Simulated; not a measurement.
# AgIr, PBE: a self-consistent calculation at fixed positions

Program: an electronic-structure code (development build), plane waves with its own PAW datasets. The cell is a known structure type with other elements put in, at an estimated volume. It was generated, and needn't be a real material.

## Input

Lengths are in Å, energies in eV and positions fractional. Keys for the starting density, mixing and convergence are left out.

```yaml
crystal:
  lattice:
    - [0.0, 2.696457, 2.696457]
    - [2.696457, 0.0, 2.696457]
    - [2.696457, 2.696457, 0.0]
  atoms:
    - { symbol: Ag, position: [0.0, 0.0, 0.0] }
    - { symbol: Ir, position: [0.25, 0.25, 0.25] }
kpoints:
  mp_grid: { grid: [6, 6, 6], shift: [0.0, 0.0, 0.0] }
magnetization:
  spin_polarized: false
scf:
  occupations: { method: fermi_dirac, width: 0.0339 }
  lower_state_search: "off"
hamiltonian:
  pseudopotentials: { kind: paw }
  xc: pbe
basis:
  ecutwfc: 420
```

## Result

- Free energy: -19520.4749 eV per cell, -9760.2374 eV per atom (its zero depends on the PAW datasets)
- Energy extrapolated to zero smearing: -19520.4637 eV per cell
- Valence electrons: 36
- k-points at the start of the run: 16
- Spin: not polarised

Electrons near each atom are the smooth valence density's integral over a sphere (radii in Å: Ag 1.40, Ir 1.40). The spheres may overlap, only waves up to 11 Å⁻¹ are summed, and the values aren't ionic charges.

| Atom | Electrons |
|---|---|
| Ag 1 | 18.85 |
| Ir 2 | 16.25 |

Long-wave Fourier components of the smooth valence density, as its integral over the cell times exp(-iG·r), in electrons:

| h k l | d, Å | Re | Im |
|---|---|---|---|
| 0 0 1 | 3.114 | 12.8 | -10.3 |
| 0 1 0 | 3.114 | 12.8 | -10.3 |
| 1 0 0 | 3.114 | 12.8 | -10.3 |
| 1 1 1 | 3.114 | 12.8 | 10.3 |
| 0 1 1 | 2.696 | 2.63 | 0.00 |
| 1 0 1 | 2.696 | 2.63 | 0.00 |
| 1 1 0 | 2.696 | 2.63 | 0.00 |
| 0 1 -1 | 1.907 | 13.0 | 0.00 |
| 1 0 -1 | 1.907 | 13.0 | 0.00 |
| 1 1 2 | 1.907 | 13.0 | 0.00 |
| 1 2 1 | 1.907 | 13.0 | 0.00 |
| 1 -1 0 | 1.907 | 13.0 | 0.00 |
| 2 1 1 | 1.907 | 13.0 | 0.00 |
| 0 1 2 | 1.626 | 5.88 | 3.63 |

This state isn't known to be the ground state.
